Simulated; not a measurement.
# Rb2O6Cl2, r2SCAN: a self-consistent calculation at fixed positions

Program: an electronic-structure code (development build), plane waves with its own PAW datasets. The cell is a slab in vacuum. It was generated, and needn't be a real material.

## Input

Lengths are in Å, energies in eV and positions fractional. Keys for the starting density, mixing and convergence are left out.

```yaml
crystal:
  lattice:
    - [4.454131, 0.0, 0.0]
    - [0.291192, 4.438802, 0.0]
    - [0.0, 0.0, 23.80318453]
  atoms:
    - { symbol: Rb, position: [0.99481, 0.02336, 0.35709508] }
    - { symbol: Rb, position: [0.043753, 0.080378, 0.54655138] }
    - { symbol: O, position: [0.189953, 0.579461, 0.45508006] }
    - { symbol: O, position: [0.234789, 0.644285, 0.64290492] }
    - { symbol: O, position: [0.582335, 0.180359, 0.45547058] }
    - { symbol: O, position: [0.617215, 0.257626, 0.64096607] }
    - { symbol: O, position: [0.542113, 0.543484, 0.37859429] }
    - { symbol: O, position: [0.609844, 0.616304, 0.5658818] }
    - { symbol: Cl, position: [0.51288, 0.498122, 0.44333803] }
    - { symbol: Cl, position: [0.583125, 0.556588, 0.62995827] }
kpoints:
  mp_grid: { grid: [4, 4, 1], shift: [0.5, 0.5, 0.0] }
magnetization:
  spin_polarized: false
scf:
  occupations: { method: fermi_dirac, width: 0.0465 }
  lower_state_search: "off"
hamiltonian:
  pseudopotentials: { kind: paw }
  xc: r2scan
efield:
  axis: 3
  dipole_correction: true
basis:
  ecutwfc: 500
```

## Result

- Free energy: -12124.5186 eV per cell, -1212.4519 eV per atom (its zero depends on the PAW datasets)
- Energy extrapolated to zero smearing: -12124.5042 eV per cell
- Valence electrons: 68
- k-points at the start of the run: 8
- Spin: not polarised

Electrons near each atom are the smooth valence density's integral over a sphere (radii in Å: Rb 1.40, O 0.95, Cl 1.28). The spheres may overlap, only waves up to 11 Å⁻¹ are summed, and the values aren't ionic charges.

| Atom | Electrons |
|---|---|
| Rb 1 | 7.44 |
| Rb 2 | 7.46 |
| O 3 | 5.89 |
| O 4 | 5.70 |
| O 5 | 5.94 |
| O 6 | 6.12 |
| O 7 | 5.82 |
| O 8 | 5.83 |
| Cl 9 | 8.89 |
| Cl 10 | 9.00 |

Long-wave Fourier components of the smooth valence density, as its integral over the cell times exp(-iG·r), in electrons:

| h k l | d, Å | Re | Im |
|---|---|---|---|
| 0 0 1 | 23.803 | -54.0 | 2.67 |
| 0 0 2 | 11.902 | 21.5 | -2.53 |
| 0 0 3 | 7.934 | 8.37 | -1.23 |
| 0 0 4 | 5.951 | -19.8 | 6.30 |
| 0 0 5 | 4.761 | 12.4 | -9.10 |
| 1 0 0 | 4.445 | -12.1 | 2.02 |
| 0 1 0 | 4.439 | -12.8 | -0.40 |
| 1 0 1 | 4.369 | 9.40 | -5.58 |
| 1 0 -1 | 4.369 | 10.4 | 2.81 |
| 0 1 1 | 4.364 | 9.10 | -3.93 |
| 0 1 -1 | 4.364 | 11.7 | 5.38 |
| 1 0 2 | 4.164 | -2.72 | 2.96 |
| 1 0 -2 | 4.164 | -5.77 | -3.48 |
| 0 1 2 | 4.159 | -2.10 | 2.30 |

This state isn't known to be the ground state.
